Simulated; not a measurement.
# Bi8Mg8Ba4, r2SCAN: a self-consistent calculation at fixed positions

Program: an electronic-structure code (development build), plane waves with its own PAW datasets. The cell is strained, with displaced atoms. It was generated, and needn't be a real material.

## Input

Lengths are in Å, energies in eV and positions fractional. Keys for the starting density, mixing and convergence are left out.

```yaml
crystal:
  lattice:
    - [7.261839, 4.192674, -2.2e-05]
    - [-4.841857, 8.386439, -0.000303]
    - [2.420565, 4.192714, 8.189454]
  atoms:
    - { symbol: Bi, position: [0.039493, 0.187521, 0.263937] }
    - { symbol: Bi, position: [0.042045, 0.678941, 0.264225] }
    - { symbol: Bi, position: [0.537188, 0.931336, 0.269232] }
    - { symbol: Bi, position: [0.541077, 0.441908, 0.258301] }
    - { symbol: Bi, position: [0.46011, 0.564077, 0.733616] }
    - { symbol: Bi, position: [0.465833, 0.059212, 0.733254] }
    - { symbol: Bi, position: [0.968624, 0.30851, 0.736038] }
    - { symbol: Bi, position: [0.959659, 0.817555, 0.738842] }
    - { symbol: Mg, position: [0.353157, 0.848438, 0.623269] }
    - { symbol: Mg, position: [0.340451, 0.336808, 0.630956] }
    - { symbol: Mg, position: [0.855964, 0.099226, 0.618224] }
    - { symbol: Mg, position: [0.840911, 0.595251, 0.637419] }
    - { symbol: Mg, position: [0.14489, 0.406555, 0.375796] }
    - { symbol: Mg, position: [0.153397, 0.907605, 0.369272] }
    - { symbol: Mg, position: [0.639086, 0.656031, 0.367232] }
    - { symbol: Mg, position: [0.655991, 0.159761, 0.372617] }
    - { symbol: Ba, position: [0.001339, 0.010269, 0.00515] }
    - { symbol: Ba, position: [0.000406, 0.498081, 0.995383] }
    - { symbol: Ba, position: [0.498898, 0.74359, 0.995768] }
    - { symbol: Ba, position: [0.497774, 0.24738, 0.004283] }
kpoints:
  mp_grid: { grid: [3, 2, 3], shift: [0.0, 0.0, 0.5] }
magnetization:
  spin_polarized: false
scf:
  occupations: { method: fermi_dirac, width: 0.108 }
  lower_state_search: "off"
hamiltonian:
  pseudopotentials: { kind: paw }
  xc: r2scan
basis:
  ecutwfc: 500
```

## Result

- Free energy: -138573.0704 eV per cell, -6928.6535 eV per atom (its zero depends on the PAW datasets)
- Energy extrapolated to zero smearing: -138573.0689 eV per cell
- Valence electrons: 240
- k-points at the start of the run: 10
- Spin: not polarised

Electrons near each atom are the smooth valence density's integral over a sphere (radii in Å: Bi 1.40, Mg 1.40, Ba 1.40). The spheres may overlap, only waves up to 11 Å⁻¹ are summed, and the values aren't ionic charges.

| Atom | Electrons |
|---|---|
| Bi 1 | 13.10 |
| Bi 2 | 13.05 |
| Bi 3 | 13.08 |
| Bi 4 | 13.08 |
| Bi 5 | 13.07 |
| Bi 6 | 13.07 |
| Bi 7 | 13.09 |
| Bi 8 | 13.06 |
| Mg 9 | 8.85 |
| Mg 10 | 8.83 |
| Mg 11 | 8.84 |
| Mg 12 | 8.81 |
| Mg 13 | 8.85 |
| Mg 14 | 8.81 |
| Mg 15 | 8.84 |
| Mg 16 | 8.82 |
| Ba 17 | 7.35 |
| Ba 18 | 7.36 |
| Ba 19 | 7.36 |
| Ba 20 | 7.35 |

Long-wave Fourier components of the smooth valence density, as the integral over the cell of the density times exp(-iG·r), in electrons:

| h k l | d, Å | Re | Im |
|---|---|---|---|
| 0 1 0 | 9.287 | -0.10 | -0.73 |
| 0 0 1 | 8.190 | -28.1 | -0.27 |
| 1 0 0 | 7.464 | -0.02 | -0.96 |
| 1 0 1 | 7.464 | 0.49 | 0.85 |
| 0 1 1 | 7.245 | -1.52 | 1.17 |
| 1 1 1 | 6.224 | -0.37 | -1.25 |
| 1 -1 0 | 6.223 | 0.68 | 3.81 |
| 1 1 0 | 5.482 | -0.18 | -3.97 |
| 1 -1 1 | 5.482 | 1.49 | -0.47 |
| 0 1 -1 | 5.427 | -2.12 | -0.63 |
| 0 2 0 | 4.643 | -0.06 | -2.04 |
| 0 2 1 | 4.643 | -0.59 | -1.78 |
| 1 0 -1 | 4.575 | 0.38 | -0.06 |
| 1 0 2 | 4.575 | -0.16 | 0.55 |

This state isn't known to be the ground state.
